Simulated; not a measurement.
# Nb6Rb2, a composed functional: a self-consistent calculation at fixed positions

Program: an electronic-structure code (development build), plane waves with its own PAW datasets. The cell is a known structure type with other elements put in, at an estimated volume. It was generated, and needn't be a real material.

## Input

Lengths are in Å, energies in eV and positions fractional. Keys for the starting density, mixing and convergence are left out.

```yaml
crystal:
  lattice:
    - [5.539248, 0.0, 0.0]
    - [0.0, 5.539248, 0.0]
    - [0.0, 0.0, 5.539248]
  atoms:
    - { symbol: Nb, position: [0.25, 0.0, 0.5] }
    - { symbol: Nb, position: [0.5, 0.75, 0.0] }
    - { symbol: Nb, position: [0.75, 0.0, 0.5] }
    - { symbol: Nb, position: [0.5, 0.25, 0.0] }
    - { symbol: Nb, position: [0.0, 0.5, 0.75] }
    - { symbol: Nb, position: [0.0, 0.5, 0.25] }
    - { symbol: Rb, position: [0.0, 0.0, 0.0] }
    - { symbol: Rb, position: [0.5, 0.5, 0.5] }
kpoints:
  mp_grid: { grid: [2, 2, 2], shift: [0, 0, 0] }
magnetization:
  spin_polarized: false
scf:
  occupations: { method: fermi_dirac }
hamiltonian:
  pseudopotentials: { kind: paw }
  xc:
    exchange: pbe
    correlation: pbe
    exx: { coeff: 0.23, omega: 0.322 }
basis:
  ecutwfc: 420
```

## Result

The hybrid ran on the mesh above. Its free energy and density were then corrected to a 3×3×3 mesh, by adding the change that a PBE run showed between the two meshes.

- Free energy: -33849.9252 eV per cell, -4231.2406 eV per atom (its zero depends on the PAW datasets)
- Valence electrons: 96
- k-points at the start of the run: 4
- Spin: not polarised

Electrons near each atom are the smooth valence density's integral over a sphere (radii in Å: Nb 1.40, Rb 1.40). The spheres may overlap, only waves up to 11 Å⁻¹ are summed, and the values aren't ionic charges.

| Atom | Electrons |
|---|---|
| Nb 1 | 11.21 |
| Nb 2 | 11.21 |
| Nb 3 | 11.21 |
| Nb 4 | 11.21 |
| Nb 5 | 11.21 |
| Nb 6 | 11.21 |
| Rb 7 | 7.78 |
| Rb 8 | 7.78 |

Long-wave Fourier components of the smooth valence density, as its integral over the cell times exp(-iG·r), in electrons:

| h k l | d, Å | Re | Im |
|---|---|---|---|
| 0 1 1 | 3.917 | -6.45 | 0.00 |
| 0 1 -1 | 3.917 | -6.45 | 0.00 |
| 1 0 1 | 3.917 | -6.45 | 0.00 |
| 1 0 -1 | 3.917 | -6.45 | 0.00 |
| 1 1 0 | 3.917 | -6.45 | 0.00 |
| 1 -1 0 | 3.917 | -6.45 | 0.00 |
| 0 0 2 | 2.770 | 19.6 | 0.00 |
| 0 2 0 | 2.770 | 19.6 | 0.00 |
| 2 0 0 | 2.770 | 19.6 | 0.00 |
| 0 1 2 | 2.477 | 20.8 | 0.00 |
| 0 1 -2 | 2.477 | 20.8 | 0.00 |
| 0 2 1 | 2.477 | -20.8 | 0.00 |
| 0 2 -1 | 2.477 | -20.8 | 0.00 |
| 1 0 2 | 2.477 | -20.8 | 0.00 |

This state isn't known to be the ground state.
